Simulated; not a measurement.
# TaSe2Pd, PBE: a self-consistent calculation at fixed positions

Program: an electronic-structure code (development build), plane waves with its own PAW datasets. The cell is a known structure type with other elements put in, then strained and with its atoms displaced. It was generated, and needn't be a real material.

## Input

Lengths are in Å, energies in eV and positions fractional. Keys for the starting density, mixing and convergence are left out.

```yaml
crystal:
  lattice:
    - [3.138139, 0.013229, -0.021953]
    - [-1.557613, 2.781492, -0.006992]
    - [-0.059667, -0.056394, 8.681918]
  atoms:
    - { symbol: Ta, position: [0.336105, 0.653096, 0.499991] }
    - { symbol: Se, position: [0.020621, 0.003702, 0.311619] }
    - { symbol: Se, position: [0.995725, 0.012663, 0.688362] }
    - { symbol: Pd, position: [0.98169, 0.985157, 0.00205] }
kpoints:
  mp_grid: { grid: [7, 6, 2], shift: [0.5, 0.5, 0.0] }
magnetization:
  spin_polarized: false
scf:
  occupations: { method: cold, width: 0.0527 }
  lower_state_search: "off"
hamiltonian:
  pseudopotentials: { kind: paw }
  xc: pbe
basis:
  ecutwfc: 420
```

## Result

- Free energy: -27844.0572 eV per cell, -6961.0143 eV per atom (its zero depends on the PAW datasets)
- Energy extrapolated to zero smearing: -27844.0567 eV per cell
- Valence electrons: 63
- k-points at the start of the run: 42
- Spin: not polarised

Electrons near each atom are the smooth valence density's integral over a sphere (radii in Å: Ta 1.40, Se 1.40, Pd 1.40). The spheres may overlap, only waves up to 11 Å⁻¹ are summed, and the values aren't ionic charges.

| Atom | Electrons |
|---|---|
| Ta 1 | 11.79 |
| Se 2 | 15.47 |
| Se 3 | 15.46 |
| Pd 4 | 16.95 |

Long-wave Fourier components of the smooth valence density, as its integral over the cell times exp(-iG·r), in electrons:

| h k l | d, Å | Re | Im |
|---|---|---|---|
| 0 0 1 | 8.681 | -6.27 | -0.22 |
| 0 0 2 | 4.340 | 4.98 | -0.38 |
| 0 0 3 | 2.894 | 24.6 | -0.44 |
| 0 1 0 | 2.788 | 28.1 | 4.94 |
| 1 0 0 | 2.744 | 28.0 | -4.92 |
| 1 -1 0 | 2.725 | 28.6 | 5.62 |
| 0 1 -1 | 2.664 | 5.57 | -3.14 |
| 0 1 1 | 2.644 | 6.57 | -3.42 |
| 1 0 -1 | 2.631 | 7.10 | 6.43 |
| 1 -1 -1 | 2.604 | 7.01 | -4.68 |
| 1 0 1 | 2.603 | 4.18 | 6.21 |
| 1 -1 1 | 2.596 | 3.12 | -4.91 |
| 0 1 -2 | 2.360 | -6.10 | 5.58 |
| 1 0 -2 | 2.339 | -7.14 | -1.96 |

This state isn't known to be the ground state.
